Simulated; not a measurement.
# Rh4Ge4Be2, RPBE: a self-consistent calculation at fixed positions

Program: an electronic-structure code (development build), plane waves with its own PAW datasets. The cell is a known structure type with other elements put in, at an estimated volume. It was generated, and needn't be a real material.

## Input

Lengths are in Å, energies in eV and positions fractional. Keys for the starting density, mixing and convergence are left out.

```yaml
crystal:
  lattice:
    - [3.79159, 0.0, 0.0]
    - [0.0, 3.79159, 0.0]
    - [0.0, 0.0, 9.022911]
  atoms:
    - { symbol: Rh, position: [0.0, 0.0, 0.0] }
    - { symbol: Rh, position: [0.5, 0.5, 0.0] }
    - { symbol: Ge, position: [0.0, 0.5, 0.86] }
    - { symbol: Ge, position: [0.5, 0.0, 0.14] }
    - { symbol: Be, position: [0.0, 0.5, 0.26] }
    - { symbol: Be, position: [0.5, 0.0, 0.74] }
    - { symbol: Ge, position: [0.0, 0.0, 0.5] }
    - { symbol: Ge, position: [0.5, 0.5, 0.5] }
    - { symbol: Rh, position: [0.0, 0.5, 0.63] }
    - { symbol: Rh, position: [0.5, 0.0, 0.37] }
kpoints:
  mp_grid: { grid: [5, 5, 2], shift: [0.5, 0.5, 0.5] }
magnetization:
  spin_polarized: false
scf:
  occupations: { method: fermi_dirac }
  lower_state_search: "off"
hamiltonian:
  pseudopotentials: { kind: paw }
  xc: rpbe
basis:
  ecutwfc: 420
```

## Result

- Free energy: -43024.1076 eV per cell, -4302.4108 eV per atom (its zero depends on the PAW datasets)
- Energy extrapolated to zero smearing: -43024.0407 eV per cell
- Valence electrons: 128
- k-points at the start of the run: 6
- Spin: not polarised

Electrons near each atom are the smooth valence density's integral over a sphere (radii in Å: Rh 1.40, Ge 1.40, Be 1.31). The spheres may overlap, only waves up to 11 Å⁻¹ are summed, and the values aren't ionic charges.

| Atom | Electrons |
|---|---|
| Rh 1 | 17.00 |
| Rh 2 | 17.00 |
| Ge 3 | 14.50 |
| Ge 4 | 14.50 |
| Be 5 | 1.39 |
| Be 6 | 1.39 |
| Ge 7 | 14.33 |
| Ge 8 | 14.33 |
| Rh 9 | 17.44 |
| Rh 10 | 17.44 |

Long-wave Fourier components of the smooth valence density, as its integral over the cell times exp(-iG·r), in electrons:

| h k l | d, Å | Re | Im |
|---|---|---|---|
| 0 0 1 | 9.023 | 0.32 | 0.00 |
| 0 0 2 | 4.511 | 42.4 | 0.00 |
| 0 1 1 | 3.495 | 0.00 | -32.3 |
| 0 1 -1 | 3.495 | 0.00 | 32.3 |
| 1 0 1 | 3.495 | 0.00 | 32.3 |
| 1 0 -1 | 3.495 | 0.00 | -32.3 |
| 0 0 3 | 3.008 | 2.03 | 0.00 |
| 0 1 2 | 2.903 | 0.00 | 2.15 |
| 0 1 -2 | 2.903 | 0.00 | -2.15 |
| 1 0 2 | 2.903 | 0.00 | -2.15 |
| 1 0 -2 | 2.903 | 0.00 | 2.15 |
| 1 1 0 | 2.681 | -0.49 | 0.00 |
| 1 -1 0 | 2.681 | -0.49 | 0.00 |
| 1 1 1 | 2.570 | 2.53 | 0.00 |

This state isn't known to be the ground state.
